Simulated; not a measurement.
# Co2B6V2, a composed functional: a self-consistent calculation at fixed positions

Program: an electronic-structure code (development build), plane waves with its own PAW datasets. The cell matches entry 1510897 of the Crystallography Open Database, at 1.038 times its volume per atom.

## Input

Lengths are in Å, energies in eV and positions fractional. Keys for the starting density, mixing and convergence are left out.

```yaml
crystal:
  lattice:
    - [3.077579, 0.0, 0.0]
    - [1.53879, -8.883473, 0.0]
    - [0.0, 0.0, -3.016838]
  atoms:
    - { symbol: Co, position: [0.205, 0.59, 0.75] }
    - { symbol: Co, position: [0.795, 0.41, 0.25] }
    - { symbol: B, position: [0.653, 0.694, 0.75] }
    - { symbol: B, position: [0.347, 0.306, 0.25] }
    - { symbol: V, position: [0.928, 0.144, 0.75] }
    - { symbol: V, position: [0.072, 0.856, 0.25] }
    - { symbol: B, position: [0.326, 0.348, 0.75] }
    - { symbol: B, position: [0.674, 0.652, 0.25] }
    - { symbol: B, position: [0.525, 0.95, 0.75] }
    - { symbol: B, position: [0.475, 0.05, 0.25] }
kpoints:
  mp_grid: { grid: [6, 2, 6], shift: [0.5, 0.0, 0.0] }
magnetization:
  spin_polarized: false
scf:
  occupations: { method: cold, width: 0.0137 }
  lower_state_search: "off"
hamiltonian:
  pseudopotentials: { kind: paw }
  xc: { exchange: r2scan, correlation: pbe }
basis:
  ecutwfc: 500
```

## Result

- Free energy: -17037.0372 eV per cell, -1703.7037 eV per atom (its zero depends on the PAW datasets)
- Energy extrapolated to zero smearing: -17037.0371 eV per cell
- Valence electrons: 78
- k-points at the start of the run: 24
- Spin: not polarised

Electrons near each atom are the smooth valence density's integral over a sphere (radii in Å: Co 1.39, B 1.15, V 1.40). The spheres may overlap, only waves up to 11 Å⁻¹ are summed, and the values aren't ionic charges.

| Atom | Electrons |
|---|---|
| Co 1 | 17.82 |
| Co 2 | 17.82 |
| B 3 | 4.11 |
| B 4 | 4.11 |
| V 5 | 12.49 |
| V 6 | 12.49 |
| B 7 | 3.65 |
| B 8 | 3.65 |
| B 9 | 3.30 |
| B 10 | 3.30 |

Long-wave Fourier components of the smooth valence density, as its integral over the cell times exp(-iG·r), in electrons:

| h k l | d, Å | Re | Im |
|---|---|---|---|
| 0 1 0 | 8.883 | -12.3 | 0.00 |
| 0 2 0 | 4.442 | 6.39 | 0.00 |
| 1 0 0 | 3.032 | 16.4 | 0.00 |
| 1 1 0 | 3.032 | 16.4 | 0.00 |
| 0 3 0 | 2.961 | -4.88 | 0.00 |
| 0 1 1 | 2.857 | -1.78 | 0.00 |
| 0 1 -1 | 2.857 | 1.78 | 0.00 |
| 1 2 0 | 2.731 | -12.0 | 0.00 |
| 1 -1 0 | 2.731 | -12.0 | 0.00 |
| 0 2 1 | 2.496 | 32.7 | 0.00 |
| 0 2 -1 | 2.496 | -32.7 | 0.00 |
| 1 3 0 | 2.326 | 10.3 | 0.00 |
| 1 -2 0 | 2.326 | 10.3 | 0.00 |
| 0 4 0 | 2.221 | -25.3 | 0.00 |

This state isn't known to be the ground state.
